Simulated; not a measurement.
# O4Li4V4, PBE +U: a self-consistent calculation at fixed positions

Program: an electronic-structure code (development build), plane waves with its own PAW datasets. The cell is a known structure type with other elements put in, at an estimated volume. It was generated, and needn't be a real material.

## Input

Lengths are in Å, energies in eV and positions fractional. Keys for the starting density, mixing and convergence are left out.

```yaml
crystal:
  lattice:
    - [0.0, 0.0, 4.35945144]
    - [4.13942374, -4.13942374, 2.17972572]
    - [4.13942374, 4.13942374, -2.17972572]
  atoms:
    - { symbol: O, position: [0.0, 0.2917, 0.2917] }
    - { symbol: O, position: [0.2917, 0.7083, 0.2917] }
    - { symbol: O, position: [0.0, 0.7083, 0.7083] }
    - { symbol: O, position: [0.7083, 0.2917, 0.7083] }
    - { symbol: Li, position: [0.1736, 0.3264, 0.6736] }
    - { symbol: Li, position: [0.5, 0.3264, 0.3264] }
    - { symbol: Li, position: [0.8264, 0.6736, 0.3264] }
    - { symbol: Li, position: [0.5, 0.6736, 0.6736] }
    - { symbol: V, position: [0.1483, 0.0, 0.2966], spin: 2.0 }
    - { symbol: V, position: [0.1483, 0.7034, 0.0], spin: -2.0 }
    - { symbol: V, position: [0.8517, 0.0, 0.7034], spin: 2.0 }
    - { symbol: V, position: [0.8517, 0.2966, 0.0], spin: -2.0 }
kpoints:
  mp_grid: { grid: [5, 3, 3], shift: [0.0, 0.0, 0.0] }
magnetization:
  spin_polarized: true
scf:
  occupations: { method: fermi_dirac }
hamiltonian:
  pseudopotentials: { kind: paw }
  xc: pbe
  hubbard:
    projectors: all-electron-ortho-atomic
    sites: [{ species: V, l: d, u_eff: 4.05 }]
basis:
  ecutwfc: 420
```

## Result

- Free energy: -14726.4678 eV per cell, -1227.2056 eV per atom (its zero depends on the PAW datasets)
- Energy extrapolated to zero smearing: -14726.4019 eV per cell
- Valence electrons: 88
- k-points at the start of the run: 23 (the crystal's symmetry wasn't imposed)
- Spin: collinear
- Total spin moment of the cell: about 0.0 μB

Electrons near each atom are the smooth valence density's integral over a sphere (radii in Å: O 0.95, Li 1.40, V 1.40). The spheres may overlap, only waves up to 11 Å⁻¹ are summed, and the values aren't ionic charges. The spin moments are the program's own, from other spheres that don't overlap.

| Atom | Electrons | Spin moment, μB |
|---|---|---|
| O 1 | 5.97 | 0.00 |
| O 2 | 5.98 | 0.04 |
| O 3 | 5.97 | 0.00 |
| O 4 | 5.98 | -0.04 |
| Li 5 | 2.90 | 0.00 |
| Li 6 | 2.89 | 0.00 |
| Li 7 | 2.90 | 0.00 |
| Li 8 | 2.89 | 0.00 |
| V 9 | 13.69 | -1.51 |
| V 10 | 13.69 | -1.51 |
| V 11 | 13.69 | 1.51 |
| V 12 | 13.69 | 1.51 |

Long-wave Fourier components of the smooth valence density, as its integral over the cell times exp(-iG·r), in electrons:

| h k l | d, Å | Re | Im |
|---|---|---|---|
| 0 0 1 | 5.854 | 5.86 | 0.00 |
| 0 1 0 | 5.854 | 5.86 | 0.00 |
| 0 1 1 | 4.139 | -8.36 | 0.00 |
| 0 1 -1 | 4.139 | -8.35 | 0.00 |
| 1 0 0 | 3.857 | 28.4 | 0.00 |
| 1 0 -1 | 3.857 | 28.4 | 0.00 |
| 1 1 0 | 3.857 | 28.4 | 0.00 |
| 1 1 -1 | 3.857 | 28.4 | 0.00 |
| 0 0 2 | 2.927 | -16.3 | 0.00 |
| 0 2 0 | 2.927 | -16.3 | 0.00 |
| 1 0 1 | 2.822 | -11.4 | 0.00 |
| 1 0 -2 | 2.822 | -11.4 | 0.00 |
| 1 1 1 | 2.822 | -11.4 | 0.00 |
| 1 1 -2 | 2.822 | -11.4 | 0.00 |

This state isn't known to be the ground state.
